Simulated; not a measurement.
# Ge6ZrCo6, PBE: a self-consistent calculation at fixed positions

Program: an electronic-structure code (development build), plane waves with its own PAW datasets. The cell is disordered. It was generated, and needn't be a real material.

## Input

Lengths are in Å, energies in eV and positions fractional. Keys for the starting density, mixing and convergence are left out.

```yaml
crystal:
  lattice:
    - [5.033169, -0.334498, 0.870818]
    - [0.123526, 5.424862, -0.698528]
    - [-0.402464, -0.62348, 6.409112]
  atoms:
    - { symbol: Ge, position: [0.38615, 0.801518, 0.788545] }
    - { symbol: Ge, position: [0.575443, 0.754134, 0.081262] }
    - { symbol: Ge, position: [0.718862, 0.164448, 0.094042] }
    - { symbol: Ge, position: [0.444921, 0.237617, 0.805424] }
    - { symbol: Zr, position: [0.040068, 0.495949, 0.951897] }
    - { symbol: Co, position: [0.372559, 0.333053, 0.403773] }
    - { symbol: Co, position: [0.919977, 0.401694, 0.388888] }
    - { symbol: Co, position: [0.843555, 0.145446, 0.641901] }
    - { symbol: Co, position: [0.837142, 0.73162, 0.699784] }
    - { symbol: Co, position: [0.942242, 0.878326, 0.273576] }
    - { symbol: Co, position: [0.24206, 0.973735, 0.529198] }
    - { symbol: Ge, position: [0.577025, 0.714222, 0.428611] }
    - { symbol: Ge, position: [0.23642, 0.098265, 0.085952] }
kpoints:
  mp_grid: { grid: [4, 4, 3], shift: [0.5, 0.0, 0.5] }
magnetization:
  spin_polarized: false
scf:
  occupations: { method: fermi_dirac }
  lower_state_search: "off"
hamiltonian:
  pseudopotentials: { kind: paw }
  xc: pbe
basis:
  ecutwfc: 420
```

## Result

- Free energy: -60702.1482 eV per cell, -4669.3960 eV per atom (its zero depends on the PAW datasets)
- Energy extrapolated to zero smearing: -60701.8855 eV per cell
- Valence electrons: 198
- k-points at the start of the run: 24
- Spin: not polarised

Electrons near each atom are the smooth valence density's integral over a sphere (radii in Å: Ge 1.40, Zr 1.40, Co 1.39). The spheres may overlap, only waves up to 11 Å⁻¹ are summed, and the values aren't ionic charges.

| Atom | Electrons |
|---|---|
| Ge 1 | 13.81 |
| Ge 2 | 13.55 |
| Ge 3 | 13.49 |
| Ge 4 | 13.67 |
| Zr 5 | 10.42 |
| Co 6 | 16.85 |
| Co 7 | 16.80 |
| Co 8 | 16.95 |
| Co 9 | 16.91 |
| Co 10 | 17.23 |
| Co 11 | 17.18 |
| Ge 12 | 13.78 |
| Ge 13 | 13.73 |

Long-wave Fourier components of the smooth valence density, as its integral over the cell times exp(-iG·r), in electrons:

| h k l | d, Å | Re | Im |
|---|---|---|---|
| 0 0 1 | 6.255 | -19.8 | -2.62 |
| 0 1 0 | 5.328 | 22.8 | -0.24 |
| 1 0 0 | 5.082 | -0.21 | 8.88 |
| 0 1 -1 | 4.580 | 9.02 | -3.80 |
| 1 0 1 | 4.158 | -8.56 | -8.68 |
| 1 0 -1 | 3.760 | -11.9 | 7.64 |
| 1 -1 0 | 3.753 | 12.3 | -6.07 |
| 0 1 1 | 3.678 | -2.56 | 4.60 |
| 1 1 0 | 3.606 | -12.3 | -13.6 |
| 1 -1 1 | 3.604 | -9.85 | -9.27 |
| 1 1 -1 | 3.231 | -5.85 | 9.36 |
| 0 0 2 | 3.127 | 1.75 | -0.36 |
| 1 1 1 | 3.027 | -8.23 | 7.92 |
| 0 1 -2 | 2.998 | -8.86 | 24.2 |

This state isn't known to be the ground state.
